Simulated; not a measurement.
# Rh2Si4, a composed functional: a self-consistent calculation at fixed positions

Program: an electronic-structure code (development build), plane waves with its own PAW datasets. The cell is a known structure type with other elements put in, then strained and with its atoms displaced. It was generated, and needn't be a real material.

## Input

Lengths are in Å, energies in eV and positions fractional. Keys for the starting density, mixing and convergence are left out.

```yaml
crystal:
  lattice:
    - [-2.743471, 2.948587, 2.361346]
    - [2.802921, -2.867592, 2.336918]
    - [2.806112, 2.930233, -2.269515]
  atoms:
    - { symbol: Rh, position: [0.253497, 0.253366, 0.028153] }
    - { symbol: Rh, position: [0.719408, 0.706443, 0.971856] }
    - { symbol: Si, position: [0.653555, 0.127255, 0.797271] }
    - { symbol: Si, position: [0.166354, 0.332376, 0.500882] }
    - { symbol: Si, position: [0.358428, 0.811819, 0.200424] }
    - { symbol: Si, position: [0.849643, 0.651617, 0.490767] }
kpoints:
  mp_grid: { grid: [5, 5, 5], shift: [0.0, 0.0, 0.5] }
magnetization:
  spin_polarized: false
scf:
  occupations: { method: cold, width: 0.0543 }
  lower_state_search: "off"
hamiltonian:
  pseudopotentials: { kind: paw }
  xc: { exchange: rpbe, correlation: lda }
basis:
  ecutwfc: 420
```

## Result

- Free energy: -15531.3530 eV per cell, -2588.5588 eV per atom (its zero depends on the PAW datasets)
- Energy extrapolated to zero smearing: -15531.3528 eV per cell
- Valence electrons: 50
- k-points at the start of the run: 63
- Spin: not polarised

Electrons near each atom are the smooth valence density's integral over a sphere (radii in Å: Rh 1.40, Si 1.40). The spheres may overlap, only waves up to 11 Å⁻¹ are summed, and the values aren't ionic charges.

| Atom | Electrons |
|---|---|
| Rh 1 | 17.29 |
| Rh 2 | 17.26 |
| Si 3 | 3.73 |
| Si 4 | 3.81 |
| Si 5 | 3.87 |
| Si 6 | 3.69 |

Long-wave Fourier components of the smooth valence density, as its integral over the cell times exp(-iG·r), in electrons:

| h k l | d, Å | Re | Im |
|---|---|---|---|
| 0 0 1 | 4.100 | 23.0 | -0.11 |
| 1 -1 0 | 4.014 | 23.8 | -0.31 |
| 1 0 0 | 3.728 | -2.89 | -0.25 |
| 0 1 0 | 3.643 | -3.65 | -0.20 |
| 0 1 -1 | 3.611 | 0.36 | -0.25 |
| 1 0 -1 | 3.558 | 1.78 | 0.21 |
| 1 -1 1 | 2.938 | 19.7 | -0.67 |
| 1 -1 -1 | 2.803 | 18.6 | -0.54 |
| 1 1 -1 | 2.348 | -14.8 | -3.46 |
| 1 0 1 | 2.332 | -5.79 | -0.37 |
| 2 -1 0 | 2.278 | -0.06 | -0.28 |
| 0 1 1 | 2.276 | -4.27 | -0.51 |
| 0 1 -2 | 2.253 | 2.50 | 0.32 |
| 1 -2 1 | 2.245 | 0.72 | -0.20 |

This state isn't known to be the ground state.
